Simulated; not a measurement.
# Ag3SIMg2C2O6, r2SCAN: a self-consistent calculation at fixed positions

Program: an electronic-structure code (development build), plane waves with its own PAW datasets. The cell is a stack of two films. It was generated, and needn't be a real material.

## Input

Lengths are in Å, energies in eV and positions fractional. Keys for the starting density, mixing and convergence are left out.

```yaml
crystal:
  lattice:
    - [4.921974, 0.04071, -0.085942]
    - [0.045166, 5.248224, -0.051485]
    - [-0.164665, -0.088912, 9.055178]
  atoms:
    - { symbol: Ag, position: [0.909017, 0.532041, 0.380879] }
    - { symbol: Ag, position: [0.415653, 0.529384, 0.126271] }
    - { symbol: Ag, position: [0.907667, 0.023803, 0.127192] }
    - { symbol: S, position: [0.912361, 0.521323, 0.128699] }
    - { symbol: I, position: [0.409099, 0.022759, 0.37904] }
    - { symbol: Mg, position: [0.54505, 0.786908, 0.579204] }
    - { symbol: Mg, position: [0.044466, 0.293851, 0.577034] }
    - { symbol: C, position: [0.542657, 0.373536, 0.778992] }
    - { symbol: C, position: [0.051224, 0.8756, 0.777757] }
    - { symbol: O, position: [0.273916, 0.374256, 0.778131] }
    - { symbol: O, position: [0.686228, 0.28159, 0.890776] }
    - { symbol: O, position: [0.686209, 0.476499, 0.663045] }
    - { symbol: O, position: [0.321827, 0.876583, 0.776201] }
    - { symbol: O, position: [0.899223, 0.971329, 0.666343] }
    - { symbol: O, position: [0.911168, 0.776334, 0.890055] }
kpoints:
  mp_grid: { grid: [4, 4, 2], shift: [0.5, 0.5, 0.0] }
magnetization:
  spin_polarized: false
scf:
  occupations: { method: cold, width: 0.0231 }
  lower_state_search: "off"
hamiltonian:
  pseudopotentials: { kind: paw }
  xc: r2scan
basis:
  ecutwfc: 500
```

## Result

- Free energy: -39009.6895 eV per cell, -2600.6460 eV per atom (its zero depends on the PAW datasets)
- Energy extrapolated to zero smearing: -39009.6895 eV per cell
- Valence electrons: 144
- k-points at the start of the run: 16
- Spin: not polarised

Electrons near each atom are the smooth valence density's integral over a sphere (radii in Å: Ag 1.40, S 1.32, I 1.40, Mg 1.40, C 1.06, O 0.95). The spheres may overlap, only waves up to 11 Å⁻¹ are summed, and the values aren't ionic charges.

| Atom | Electrons |
|---|---|
| Ag 1 | 18.21 |
| Ag 2 | 17.94 |
| Ag 3 | 17.86 |
| S 4 | 5.39 |
| I 5 | 15.25 |
| Mg 6 | 9.64 |
| Mg 7 | 9.33 |
| C 8 | 5.29 |
| C 9 | 5.29 |
| O 10 | 5.88 |
| O 11 | 5.85 |
| O 12 | 5.88 |
| O 13 | 5.87 |
| O 14 | 5.95 |
| O 15 | 5.78 |

Long-wave Fourier components of the smooth valence density, as its integral over the cell times exp(-iG·r), in electrons:

| h k l | d, Å | Re | Im |
|---|---|---|---|
| 0 0 1 | 9.050 | -5.76 | -7.68 |
| 0 1 0 | 5.247 | -7.03 | 2.66 |
| 1 0 0 | 4.919 | 6.87 | 10.0 |
| 0 1 -1 | 4.577 | -2.22 | -4.55 |
| 0 0 2 | 4.525 | -8.57 | -13.3 |
| 0 1 1 | 4.502 | 0.45 | 3.90 |
| 1 0 -1 | 4.388 | -0.43 | 4.29 |
| 1 0 1 | 4.259 | 1.68 | -2.44 |
| 1 1 0 | 3.618 | 3.26 | -7.33 |
| 1 -1 0 | 3.560 | 6.41 | 2.33 |
| 0 1 -2 | 3.460 | -0.97 | -1.04 |
| 1 1 -1 | 3.406 | 37.2 | 24.3 |
| 0 1 2 | 3.395 | -0.65 | 0.61 |
| 1 0 -2 | 3.390 | -1.45 | 7.22 |

This state isn't known to be the ground state.
